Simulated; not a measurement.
# Sr2Ir4, r2SCAN: a self-consistent calculation at fixed positions

Program: an electronic-structure code (development build), plane waves with its own PAW datasets. The cell matches entry 1523825 of the Crystallography Open Database, at 0.997 times its volume per atom.

## Input

Lengths are in Å, energies in eV and positions fractional. Keys for the starting density, mixing and convergence are left out.

```yaml
crystal:
  lattice:
    - [0.0, 3.92099463, 3.92099463]
    - [3.92099463, 0.0, 3.92099463]
    - [3.92099463, 3.92099463, 0.0]
  atoms:
    - { symbol: Sr, position: [0.0, 0.0, 0.0] }
    - { symbol: Sr, position: [0.25, 0.25, 0.25] }
    - { symbol: Ir, position: [0.625, 0.625, 0.625] }
    - { symbol: Ir, position: [0.125, 0.625, 0.625] }
    - { symbol: Ir, position: [0.625, 0.625, 0.125] }
    - { symbol: Ir, position: [0.625, 0.125, 0.625] }
kpoints:
  mp_grid: { grid: [4, 4, 4], shift: [0.0, 0.0, 0.0] }
magnetization:
  spin_polarized: true
scf:
  occupations: { method: fermi_dirac }
hamiltonian:
  pseudopotentials: { kind: paw }
  xc: r2scan
basis:
  ecutwfc: 500
```

## Result

- Free energy: -54906.9387 eV per cell, -9151.1564 eV per atom (its zero depends on the PAW datasets)
- Energy extrapolated to zero smearing: -54906.8543 eV per cell
- Valence electrons: 88
- k-points at the start of the run: 8
- Spin: collinear
- Total spin moment of the cell: about -0.3 μB

Electrons near each atom are the smooth valence density's integral over a sphere (radii in Å: Sr 1.40, Ir 1.40). The spheres may overlap, only waves up to 11 Å⁻¹ are summed, and the values aren't ionic charges. The spin moments are the program's own, from other spheres that don't overlap.

| Atom | Electrons | Spin moment, μB |
|---|---|---|
| Sr 1 | 8.16 | 0.01 |
| Sr 2 | 8.16 | 0.01 |
| Ir 3 | 15.92 | -0.10 |
| Ir 4 | 15.92 | -0.10 |
| Ir 5 | 15.92 | -0.10 |
| Ir 6 | 15.92 | -0.10 |

Long-wave Fourier components of the smooth valence density, as its integral over the cell times exp(-iG·r), in electrons:

| h k l | d, Å | Re | Im |
|---|---|---|---|
| 0 0 1 | 4.528 | -12.0 | 12.0 |
| 0 1 0 | 4.528 | -12.0 | 12.0 |
| 1 0 0 | 4.528 | -12.0 | 12.0 |
| 1 1 1 | 4.528 | -12.0 | -12.0 |
| 0 1 -1 | 2.773 | 8.14 | 0.00 |
| 1 0 -1 | 2.773 | 8.14 | 0.00 |
| 1 1 2 | 2.773 | 8.14 | 0.00 |
| 1 -1 0 | 2.773 | 8.14 | 0.00 |
| 1 2 1 | 2.773 | 8.14 | 0.00 |
| 2 1 1 | 2.773 | 8.14 | 0.00 |
| 0 1 2 | 2.364 | 13.9 | 13.9 |
| 0 2 1 | 2.364 | 13.9 | 13.9 |
| 1 0 2 | 2.364 | 13.9 | 13.9 |
| 1 1 -1 | 2.364 | 13.9 | -13.9 |

This state isn't known to be the ground state.
